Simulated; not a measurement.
# SiN, r2SCAN: a self-consistent calculation at fixed positions

Program: an electronic-structure code (development build), plane waves with its own PAW datasets. The cell is a known structure type with other elements put in, at an estimated volume. It was generated, and needn't be a real material.

## Input

Lengths are in Å, energies in eV and positions fractional. Keys for the starting density, mixing and convergence are left out.

```yaml
crystal:
  lattice:
    - [0.0, 1.944683, 1.944683]
    - [1.944683, 0.0, 1.944683]
    - [1.944683, 1.944683, 0.0]
  atoms:
    - { symbol: Si, position: [0.5, 0.5, 0.5] }
    - { symbol: "N", position: [0.0, 0.0, 0.0] }
kpoints:
  mp_grid: { grid: [8, 8, 8], shift: [0.0, 0.0, 0.0] }
magnetization:
  spin_polarized: false
scf:
  occupations: { method: fermi_dirac }
  lower_state_search: "off"
hamiltonian:
  pseudopotentials: { kind: paw }
  xc: r2scan
basis:
  ecutwfc: 500
```

## Result

- Free energy: -1021.9080 eV per cell, -510.9540 eV per atom (its zero depends on the PAW datasets)
- Energy extrapolated to zero smearing: -1021.8987 eV per cell
- Valence electrons: 9
- k-points at the start of the run: 29
- Spin: not polarised

Electrons near each atom are the smooth valence density's integral over a sphere (radii in Å: Si 1.40, N 1.02). The spheres may overlap, only waves up to 11 Å⁻¹ are summed, and the values aren't ionic charges.

| Atom | Electrons |
|---|---|
| Si 1 | 5.19 |
| N 2 | 5.39 |

Long-wave Fourier components of the smooth valence density, as its integral over the cell times exp(-iG·r), in electrons:

| h k l | d, Å | Re | Im |
|---|---|---|---|
| 0 1 0 | 2.245 | 2.24 | 0.00 |
| 1 0 0 | 2.245 | 2.24 | 0.00 |
| 0 0 1 | 2.245 | 2.24 | 0.00 |
| 1 1 1 | 2.245 | 2.24 | 0.00 |
| 1 1 0 | 1.945 | 2.10 | 0.00 |
| 0 1 1 | 1.945 | 2.10 | 0.00 |
| 1 0 1 | 1.945 | 2.10 | 0.00 |
| 1 2 1 | 1.375 | 0.57 | 0.00 |
| 1 -1 0 | 1.375 | 0.57 | 0.00 |
| 2 1 1 | 1.375 | 0.57 | 0.00 |
| 0 1 -1 | 1.375 | 0.57 | 0.00 |
| 1 0 -1 | 1.375 | 0.57 | 0.00 |
| 1 1 2 | 1.375 | 0.57 | 0.00 |
| 1 2 0 | 1.173 | 0.50 | 0.00 |

This state isn't known to be the ground state.
